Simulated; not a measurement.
# Zn4Si2O7N, PBE: a self-consistent calculation at fixed positions

Program: an electronic-structure code (development build), plane waves with its own PAW datasets. The cell is a crystal's, with a point defect. It was generated, and needn't be a real material.

## Input

Lengths are in Å, energies in eV and positions fractional. Keys for the starting density, mixing and convergence are left out.

```yaml
crystal:
  lattice:
    - [-3.553276, 3.557308, 3.303457]
    - [3.55179, -3.559511, 3.304235]
    - [3.571033, 3.577268, -3.305846]
  atoms:
    - { symbol: Zn, position: [0.372048, 0.281027, 0.40499] }
    - { symbol: Zn, position: [0.713234, 0.126073, 0.094329] }
    - { symbol: Zn, position: [0.874835, 0.967869, 0.583419] }
    - { symbol: Zn, position: [0.025807, 0.621059, 0.898432] }
    - { symbol: Si, position: [0.510367, 0.504759, 0.008056] }
    - { symbol: Si, position: [0.255394, 0.75885, 0.50038] }
    - { symbol: O, position: [0.62395, 0.443761, 0.797014] }
    - { symbol: O, position: [0.561287, 0.366227, 0.182146] }
    - { symbol: O, position: [0.646275, 0.826459, 0.202174] }
    - { symbol: O, position: [0.168705, 0.376456, 0.80667] }
    - { symbol: O, position: [0.137006, 0.429299, 0.331853] }
    - { symbol: "N", position: [0.19016, 0.870911, 0.298856] }
    - { symbol: O, position: [0.105676, 0.804899, 0.683101] }
    - { symbol: O, position: [0.578871, 0.897412, 0.705688] }
kpoints:
  mp_grid: { grid: [4, 4, 4], shift: [0.5, 0.0, 0.0] }
magnetization:
  spin_polarized: true
scf:
  occupations: { method: fermi_dirac, width: 0.0331 }
hamiltonian:
  pseudopotentials: { kind: paw }
  xc: pbe
total_charge: -1
basis:
  ecutwfc: 420
```

## Result

- Free energy: -18902.4488 eV per cell, -1350.1749 eV per atom (its zero depends on the PAW datasets)
- Energy extrapolated to zero smearing: -18902.4488 eV per cell
- Valence electrons: 104
- k-points at the start of the run: 32
- Spin: collinear, with every site's spin moment under 0.01 μB

Electrons near each atom are the smooth valence density's integral over a sphere (radii in Å: Zn 1.40, Si 1.40, O 0.95, N 1.02). The spheres may overlap, only waves up to 11 Å⁻¹ are summed, and the values aren't ionic charges.

| Atom | Electrons |
|---|---|
| Zn 1 | 11.62 |
| Zn 2 | 11.43 |
| Zn 3 | 11.51 |
| Zn 4 | 11.65 |
| Si 5 | 7.36 |
| Si 6 | 7.32 |
| O 7 | 5.86 |
| O 8 | 5.91 |
| O 9 | 5.88 |
| O 10 | 5.80 |
| O 11 | 5.85 |
| N 12 | 5.10 |
| O 13 | 5.85 |
| O 14 | 5.85 |

Long-wave Fourier components of the smooth valence density, as its integral over the cell times exp(-iG·r), in electrons:

| h k l | d, Å | Re | Im |
|---|---|---|---|
| 0 0 1 | 5.053 | -1.08 | 0.90 |
| 1 -1 0 | 5.028 | 0.49 | 0.50 |
| 0 1 -1 | 4.849 | 1.70 | 1.61 |
| 1 0 0 | 4.846 | 0.67 | 2.13 |
| 1 0 -1 | 4.845 | -0.86 | -1.31 |
| 0 1 0 | 4.843 | -0.10 | -1.29 |
| 1 -1 1 | 3.567 | -16.9 | -2.95 |
| 1 -1 -1 | 3.561 | -18.7 | 0.38 |
| 1 1 -1 | 3.304 | -0.39 | -0.81 |
| 0 1 -2 | 2.878 | -0.09 | 22.3 |
| 1 0 1 | 2.876 | -2.02 | 23.8 |
| 1 0 -2 | 2.876 | -21.0 | -2.96 |
| 0 1 1 | 2.874 | -22.2 | -1.89 |
| 1 -2 1 | 2.868 | -21.7 | -3.27 |

This state isn't known to be the ground state.
